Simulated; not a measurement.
# NaRhCs2Sb6, a composed functional: a self-consistent calculation at fixed positions

Program: an electronic-structure code (development build), plane waves with its own PAW datasets. The cell is a known structure type with other elements put in, then strained and with its atoms displaced. It was generated, and needn't be a real material.

## Input

Lengths are in Å, energies in eV and positions fractional. Keys for the starting density, mixing and convergence are left out.

```yaml
crystal:
  lattice:
    - [-0.000363, 5.086151, 5.038294]
    - [5.096783, -0.005341, 5.043272]
    - [5.024612, 5.018959, 0.06683]
  atoms:
    - { symbol: Na, position: [0.507868, 0.495522, 0.510762] }
    - { symbol: Rh, position: [0.005915, 0.975558, 0.003678] }
    - { symbol: Cs, position: [0.250057, 0.255688, 0.239667] }
    - { symbol: Cs, position: [0.750256, 0.751022, 0.753161] }
    - { symbol: Sb, position: [0.765091, 0.234262, 0.231591] }
    - { symbol: Sb, position: [0.219288, 0.766987, 0.253355] }
    - { symbol: Sb, position: [0.228761, 0.766159, 0.767813] }
    - { symbol: Sb, position: [0.760217, 0.233919, 0.769499] }
    - { symbol: Sb, position: [0.227283, 0.23973, 0.760181] }
    - { symbol: Sb, position: [0.764087, 0.758386, 0.227609] }
kpoints:
  mp_grid: { grid: [3, 3, 3], shift: [0.5, 0.0, 0.0] }
magnetization:
  spin_polarized: false
scf:
  occupations: { method: fermi_dirac }
  lower_state_search: "off"
hamiltonian:
  pseudopotentials: { kind: paw }
  xc: { exchange: r2scan, correlation: pbe }
basis:
  ecutwfc: 500
```

## Result

- Free energy: -58261.8981 eV per cell, -5826.1898 eV per atom (its zero depends on the PAW datasets)
- Energy extrapolated to zero smearing: -58261.7678 eV per cell
- Valence electrons: 134
- k-points at the start of the run: 14
- Spin: not polarised

Electrons near each atom are the smooth valence density's integral over a sphere (radii in Å: Na 1.40, Rh 1.40, Cs 1.40, Sb 1.40). The spheres may overlap, only waves up to 11 Å⁻¹ are summed, and the values aren't ionic charges.

| Atom | Electrons |
|---|---|
| Na 1 | 8.81 |
| Rh 2 | 17.50 |
| Cs 3 | 6.79 |
| Cs 4 | 6.79 |
| Sb 5 | 13.15 |
| Sb 6 | 13.22 |
| Sb 7 | 13.32 |
| Sb 8 | 13.20 |
| Sb 9 | 13.17 |
| Sb 10 | 13.28 |

Long-wave Fourier components of the smooth valence density, as its integral over the cell times exp(-iG·r), in electrons:

| h k l | d, Å | Re | Im |
|---|---|---|---|
| 0 1 0 | 5.852 | 13.1 | 2.03 |
| 1 1 1 | 5.845 | 12.6 | 2.26 |
| 1 0 0 | 5.844 | 15.9 | 0.21 |
| 0 0 1 | 5.742 | 14.0 | 0.23 |
| 0 1 1 | 5.060 | 34.8 | 0.77 |
| 1 0 1 | 5.054 | 34.8 | 0.24 |
| 1 1 0 | 5.007 | 34.7 | 2.86 |
| 1 -1 0 | 3.602 | 7.92 | -4.03 |
| 1 2 1 | 3.585 | 7.38 | 0.21 |
| 2 1 1 | 3.579 | 7.88 | -2.54 |
| 1 1 2 | 3.550 | 7.49 | 3.34 |
| 0 1 -1 | 3.535 | 7.31 | 1.68 |
| 1 0 -1 | 3.534 | 7.75 | 2.37 |
| 0 2 1 | 3.069 | 1.36 | 3.05 |

This state isn't known to be the ground state.
